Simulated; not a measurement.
# Os4S8, RPBE: a self-consistent calculation at fixed positions

Program: an electronic-structure code (development build), plane waves with its own PAW datasets. The cell is disordered. It was generated, and needn't be a real material.

## Input

Lengths are in Å, energies in eV and positions fractional. Keys for the starting density, mixing and convergence are left out.

```yaml
crystal:
  lattice:
    - [6.068331, 0.393904, -0.237262]
    - [0.089445, 4.780615, -0.04777]
    - [0.407147, 0.585437, 6.677501]
  atoms:
    - { symbol: Os, position: [0.997455, 0.641822, 0.842496] }
    - { symbol: Os, position: [0.547509, 0.904467, 0.631065] }
    - { symbol: Os, position: [0.257638, 0.074489, 0.956942] }
    - { symbol: Os, position: [0.533086, 0.537577, 0.992611] }
    - { symbol: S, position: [0.362295, 0.781881, 0.305524] }
    - { symbol: S, position: [0.183303, 0.352572, 0.276311] }
    - { symbol: S, position: [0.824825, 0.163405, 0.827377] }
    - { symbol: S, position: [0.642141, 0.014181, 0.126877] }
    - { symbol: S, position: [0.993997, 0.802243, 0.206598] }
    - { symbol: S, position: [0.889437, 0.511672, 0.488513] }
    - { symbol: S, position: [0.282659, 0.370005, 0.612952] }
    - { symbol: S, position: [0.568088, 0.343383, 0.36878] }
kpoints:
  mp_grid: { grid: [3, 4, 3], shift: [0.5, 0.0, 0.5] }
magnetization:
  spin_polarized: false
scf:
  occupations: { method: cold, width: 0.2135 }
  lower_state_search: "off"
hamiltonian:
  pseudopotentials: { kind: paw }
  xc: rpbe
basis:
  ecutwfc: 420
```

## Result

- Free energy: -52819.0744 eV per cell, -4401.5895 eV per atom (its zero depends on the PAW datasets)
- Energy extrapolated to zero smearing: -52819.0819 eV per cell
- Valence electrons: 112
- k-points at the start of the run: 19
- Spin: not polarised

Electrons near each atom are the smooth valence density's integral over a sphere (radii in Å: Os 1.40, S 1.32). The spheres may overlap, only waves up to 11 Å⁻¹ are summed, and the values aren't ionic charges.

| Atom | Electrons |
|---|---|
| Os 1 | 14.53 |
| Os 2 | 14.50 |
| Os 3 | 14.63 |
| Os 4 | 14.57 |
| S 5 | 5.54 |
| S 6 | 5.48 |
| S 7 | 5.34 |
| S 8 | 5.53 |
| S 9 | 5.48 |
| S 10 | 5.39 |
| S 11 | 5.39 |
| S 12 | 5.55 |

Long-wave Fourier components of the smooth valence density, as the integral over the cell of the density times exp(-iG·r), in electrons:

| h k l | d, Å | Re | Im |
|---|---|---|---|
| 0 0 1 | 6.693 | 18.3 | 12.2 |
| 1 0 0 | 6.063 | -12.3 | -6.11 |
| 0 1 0 | 4.751 | -1.93 | 8.62 |
| 1 0 1 | 4.541 | -0.04 | -3.50 |
| 1 0 -1 | 4.447 | 5.86 | -9.83 |
| 0 1 1 | 4.022 | -5.89 | 3.28 |
| 1 1 0 | 3.898 | -13.9 | -1.98 |
| 0 1 -1 | 3.742 | 3.89 | -2.07 |
| 1 -1 0 | 3.599 | -1.34 | -6.74 |
| 1 1 1 | 3.486 | 10.4 | -16.7 |
| 0 0 2 | 3.347 | 7.57 | 6.53 |
| 1 1 -1 | 3.262 | 8.79 | 7.35 |
| 1 -1 -1 | 3.232 | 12.5 | -7.37 |
| 1 -1 1 | 3.112 | 13.2 | -19.8 |

This state isn't known to be the ground state.
